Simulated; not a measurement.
# In, PBE: a self-consistent calculation at fixed positions

Program: an electronic-structure code (development build), plane waves with its own PAW datasets. The system is an isolated atom, molecule or cluster in a periodic box.

## Input

Lengths are in Å, energies in eV and positions fractional. Keys for the starting density, mixing and convergence are left out.

```yaml
crystal:
  lattice:
    - [6.173465, 0.0, 0.0]
    - [0.0, 8.601031, 0.0]
    - [0.0, 0.0, 8.16073]
  atoms:
    - { symbol: In, position: [0.369697, 0.585811, 0.942595] }
kpoints:
  mp_grid: { grid: [1, 1, 1], shift: [0.0, 0.0, 0.0] }
magnetization:
  spin_polarized: false
scf:
  occupations: { method: fermi_dirac }
  lower_state_search: "off"
hamiltonian:
  pseudopotentials: { kind: paw }
  xc: pbe
basis:
  ecutwfc: 420
```

## Result

- Free energy: -5595.5772 eV per cell, -5595.5772 eV per atom (its zero depends on the PAW datasets)
- Energy extrapolated to zero smearing: -5595.4608 eV per cell
- Valence electrons: 13
- k-points at the start of the run: 1
- Spin: not polarised

Electrons near each atom are the smooth valence density's integral over a sphere (radii in Å: In 1.40). The spheres may overlap, only waves up to 11 Å⁻¹ are summed, and the values aren't ionic charges.

| Atom | Electrons |
|---|---|
| In 1 | 11.23 |

Long-wave Fourier components of the smooth valence density, as its integral over the cell times exp(-iG·r), in electrons:

| h k l | d, Å | Re | Im |
|---|---|---|---|
| 0 1 0 | 8.601 | -10.2 | 6.09 |
| 0 0 1 | 8.161 | 11.0 | 4.15 |
| 1 0 0 | 6.173 | -7.64 | -8.16 |
| 0 1 1 | 5.920 | -10.7 | 1.93 |
| 0 1 -1 | 5.920 | -6.75 | 8.51 |
| 1 1 0 | 5.015 | 9.96 | 2.86 |
| 1 -1 0 | 5.015 | 2.19 | 10.1 |
| 1 0 1 | 4.923 | -3.93 | -9.51 |
| 1 0 -1 | 4.923 | -9.23 | -4.55 |
| 0 2 0 | 4.301 | 4.48 | -8.35 |
| 1 1 1 | 4.273 | 7.71 | 5.74 |
| 1 1 -1 | 4.273 | 9.57 | -0.78 |
| 1 -1 1 | 4.273 | -1.41 | 9.50 |
| 1 -1 -1 | 4.273 | 5.21 | 8.07 |

This state isn't known to be the ground state.
